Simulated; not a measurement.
# Co4La4Ge4, PBE: a self-consistent calculation at fixed positions

Program: an electronic-structure code (development build), plane waves with its own PAW datasets. The cell is strained, with displaced atoms. It was generated, and needn't be a real material.

## Input

Lengths are in Å, energies in eV and positions fractional. Keys for the starting density, mixing and convergence are left out.

```yaml
crystal:
  lattice:
    - [8.675805, 0.052563, -0.002239]
    - [0.026282, 4.142905, 0.010338]
    - [-0.001876, 0.017324, 6.896274]
  atoms:
    - { symbol: Co, position: [0.01719, 0.069069, 0.994245] }
    - { symbol: Co, position: [0.483437, 0.027628, 0.012173] }
    - { symbol: Co, position: [0.246144, 0.516262, 0.986992] }
    - { symbol: Co, position: [0.727304, 0.5029, 0.0091] }
    - { symbol: La, position: [0.998646, 0.485493, 0.357701] }
    - { symbol: La, position: [0.508939, 0.503514, 0.325491] }
    - { symbol: La, position: [0.238737, 0.997217, 0.668158] }
    - { symbol: La, position: [0.739546, 0.957019, 0.657254] }
    - { symbol: Ge, position: [0.999771, 0.466318, 0.843117] }
    - { symbol: Ge, position: [0.493137, 0.490297, 0.82239] }
    - { symbol: Ge, position: [0.262752, 0.954067, 0.211903] }
    - { symbol: Ge, position: [0.738665, 0.012548, 0.183125] }
kpoints:
  mp_grid: { grid: [2, 4, 3], shift: [0.5, 0.0, 0.5] }
magnetization:
  spin_polarized: false
scf:
  occupations: { method: fermi_dirac }
  lower_state_search: "off"
hamiltonian:
  pseudopotentials: { kind: paw }
  xc: pbe
basis:
  ecutwfc: 420
```

## Result

- Free energy: -62689.5446 eV per cell, -5224.1287 eV per atom (its zero depends on the PAW datasets)
- Energy extrapolated to zero smearing: -62689.3296 eV per cell
- Valence electrons: 168
- k-points at the start of the run: 12
- Spin: not polarised

Electrons near each atom are the smooth valence density's integral over a sphere (radii in Å: Co 1.39, La 1.40, Ge 1.40). The spheres may overlap, only waves up to 11 Å⁻¹ are summed, and the values aren't ionic charges.

| Atom | Electrons |
|---|---|
| Co 1 | 16.99 |
| Co 2 | 16.78 |
| Co 3 | 16.71 |
| Co 4 | 16.74 |
| La 5 | 8.25 |
| La 6 | 8.33 |
| La 7 | 8.33 |
| La 8 | 8.26 |
| Ge 9 | 13.62 |
| Ge 10 | 13.20 |
| Ge 11 | 13.09 |
| Ge 12 | 13.15 |

Long-wave Fourier components of the smooth valence density, as the integral over the cell of the density times exp(-iG·r), in electrons:

| h k l | d, Å | Re | Im |
|---|---|---|---|
| 1 0 0 | 8.675 | -3.89 | -3.56 |
| 0 0 1 | 6.896 | 66.2 | -1.92 |
| 1 0 -1 | 5.400 | -4.83 | -5.98 |
| 1 0 1 | 5.397 | 0.27 | 1.59 |
| 2 0 0 | 4.338 | 0.25 | -6.13 |
| 0 1 0 | 4.143 | -1.91 | -6.25 |
| 1 1 0 | 3.756 | 2.13 | -8.47 |
| 1 -1 0 | 3.720 | -3.56 | 3.52 |
| 2 0 -1 | 3.673 | 3.18 | -23.2 |
| 2 0 1 | 3.671 | 3.90 | 16.1 |
| 0 1 1 | 3.559 | -1.73 | -29.5 |
| 0 1 -1 | 3.543 | -7.76 | 13.1 |
| 0 0 2 | 3.448 | 17.6 | 5.02 |
| 1 1 1 | 3.305 | 0.32 | -5.89 |

This state isn't known to be the ground state. Spin polarisation was switched off, and a magnetic state may lie much lower.
